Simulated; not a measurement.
# Ag4La4Mg2, r2SCANh: a self-consistent calculation at fixed positions

Program: an electronic-structure code (development build), plane waves with its own PAW datasets. The cell is a known structure type with other elements put in, then strained and with its atoms displaced. It was generated, and needn't be a real material.

## Input

Lengths are in Å, energies in eV and positions fractional. Keys for the starting density, mixing and convergence are left out.

```yaml
crystal:
  lattice:
    - [8.138893, 0.06562, 0.075995]
    - [0.06562, 8.107722, 0.020851]
    - [0.038023, 0.010432, 4.067211]
  atoms:
    - { symbol: Ag, position: [0.366489, 0.899023, 0.038301] }
    - { symbol: Ag, position: [0.097092, 0.393439, 0.992903] }
    - { symbol: Ag, position: [0.63128, 0.121238, 0.982543] }
    - { symbol: Ag, position: [0.874495, 0.649577, 0.018129] }
    - { symbol: La, position: [0.177062, 0.654247, 0.567903] }
    - { symbol: La, position: [0.322261, 0.192731, 0.524072] }
    - { symbol: La, position: [0.825432, 0.312676, 0.48011] }
    - { symbol: La, position: [0.64441, 0.822918, 0.46516] }
    - { symbol: Mg, position: [0.016359, 0.02098, 0.993479] }
    - { symbol: Mg, position: [0.479651, 0.490591, 0.055625] }
kpoints:
  mp_grid: { grid: [1, 1, 3], shift: [0, 0, 0] }
magnetization:
  spin_polarized: false
scf:
  occupations: { method: fermi_dirac }
hamiltonian:
  pseudopotentials: { kind: paw }
  xc: r2scanh
basis:
  ecutwfc: 500
```

## Result

The hybrid ran on the mesh above. Its free energy and density were then corrected to a 3×3×5 mesh, by adding the change that an r2SCAN run showed between the two meshes.

- Free energy: -59327.8520 eV per cell, -5932.7852 eV per atom (its zero depends on the PAW datasets)
- Valence electrons: 140
- k-points at the start of the run: 2
- Spin: not polarised

Electrons near each atom are the smooth valence density's integral over a sphere (radii in Å: Ag 1.40, La 1.40, Mg 1.40). The spheres may overlap, only waves up to 11 Å⁻¹ are summed, and the values aren't ionic charges.

| Atom | Electrons |
|---|---|
| Ag 1 | 18.22 |
| Ag 2 | 18.31 |
| Ag 3 | 18.22 |
| Ag 4 | 18.18 |
| La 5 | 8.19 |
| La 6 | 8.17 |
| La 7 | 8.17 |
| La 8 | 8.17 |
| Mg 9 | 8.83 |
| Mg 10 | 8.86 |

Long-wave Fourier components of the smooth valence density, as its integral over the cell times exp(-iG·r), in electrons:

| h k l | d, Å | Re | Im |
|---|---|---|---|
| 1 0 0 | 8.137 | 1.74 | -1.00 |
| 0 1 0 | 8.107 | 1.25 | -1.48 |
| 1 1 0 | 5.790 | -24.3 | 1.22 |
| 1 -1 0 | 5.697 | -24.6 | 1.19 |
| 2 0 0 | 4.069 | 5.68 | 0.33 |
| 0 0 1 | 4.067 | 52.1 | -4.07 |
| 0 2 0 | 4.053 | 5.35 | -2.05 |
| 1 0 1 | 3.665 | 5.89 | 5.18 |
| 2 1 0 | 3.660 | -27.0 | -2.94 |
| 1 2 0 | 3.652 | 21.4 | -12.0 |
| 0 1 1 | 3.642 | 7.01 | 1.32 |
| 0 1 -1 | 3.628 | -1.18 | 0.15 |
| 2 -1 0 | 3.613 | 17.9 | 2.26 |
| 1 0 -1 | 3.611 | 2.55 | -3.92 |

This state isn't known to be the ground state.
